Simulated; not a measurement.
# O2Dy2I2, LDA +U: a self-consistent calculation at fixed positions

Program: an electronic-structure code (development build), plane waves with its own PAW datasets. The cell is a known structure type with other elements put in, at an estimated volume. It was generated, and needn't be a real material.

## Input

Lengths are in Å, energies in eV and positions fractional. Keys for the starting density, mixing and convergence are left out.

```yaml
crystal:
  lattice:
    - [4.102161, 0.0, 0.0]
    - [0.0, 4.102161, 0.0]
    - [0.0, 0.0, 9.309101]
  atoms:
    - { symbol: O, position: [0.0, 0.0, 0.0] }
    - { symbol: O, position: [0.5, 0.5, 0.0] }
    - { symbol: Dy, position: [0.0, 0.5, 0.1311], spin: 5.0 }
    - { symbol: Dy, position: [0.5, 0.0, 0.8689], spin: -5.0 }
    - { symbol: I, position: [0.0, 0.5, 0.6699] }
    - { symbol: I, position: [0.5, 0.0, 0.3301] }
kpoints:
  mp_grid: { grid: [5, 5, 2], shift: [0.0, 0.0, 0.0] }
magnetization:
  spin_polarized: true
scf:
  occupations: { method: gaussian, width: 0.0108 }
hamiltonian:
  pseudopotentials: { kind: paw }
  xc: lda
  hubbard:
    projectors: all-electron-ortho-atomic
    sites:
      - { species: Dy, l: f, u_eff: 3.58 }
      - { species: O, l: p, u_eff: 0.0 }
    v: [{ species: [Dy, O], l: [f, p], v: 0.79, r_cut: 2.864 }]
basis:
  ecutwfc: 420
```

## Result

- Free energy: -36612.0893 eV per cell, -6102.0149 eV per atom (its zero depends on the PAW datasets)
- Energy extrapolated to zero smearing: -36612.0893 eV per cell
- Valence electrons: 86
- k-points at the start of the run: 12
- Spin: collinear
- Total spin moment of the cell: about 0.0 μB

Electrons near each atom are the smooth valence density's integral over a sphere (radii in Å: O 0.95, Dy 1.40, I 1.40). The spheres may overlap, only waves up to 11 Å⁻¹ are summed, and the values aren't ionic charges. The spin moments are the program's own, from other spheres that don't overlap.

| Atom | Electrons | Spin moment, μB |
|---|---|---|
| O 1 | 5.60 | 0.00 |
| O 2 | 5.60 | 0.00 |
| Dy 3 | 17.62 | 4.88 |
| Dy 4 | 17.62 | -4.88 |
| I 5 | 15.10 | 0.00 |
| I 6 | 15.10 | 0.00 |

Long-wave Fourier components of the smooth valence density, as its integral over the cell times exp(-iG·r), in electrons:

| h k l | d, Å | Re | Im |
|---|---|---|---|
| 0 0 1 | 9.309 | 21.7 | 0.00 |
| 0 0 2 | 4.655 | -5.76 | 0.00 |
| 0 1 1 | 3.754 | 0.00 | -0.10 |
| 0 1 -1 | 3.754 | 0.00 | 0.10 |
| 1 0 1 | 3.754 | 0.00 | 0.10 |
| 1 0 -1 | 3.754 | 0.00 | -0.10 |
| 0 0 3 | 3.103 | 9.91 | 0.00 |
| 0 1 2 | 3.078 | 0.00 | 42.8 |
| 0 1 -2 | 3.078 | 0.00 | -42.8 |
| 1 0 2 | 3.078 | 0.00 | -42.8 |
| 1 0 -2 | 3.078 | 0.00 | 42.8 |
| 1 1 0 | 2.901 | -35.1 | 0.00 |
| 1 -1 0 | 2.901 | -35.1 | 0.00 |
| 1 1 1 | 2.769 | 1.58 | 0.00 |

This state isn't known to be the ground state. An open f shell has many self-consistent states, and a run often ends in a higher one.
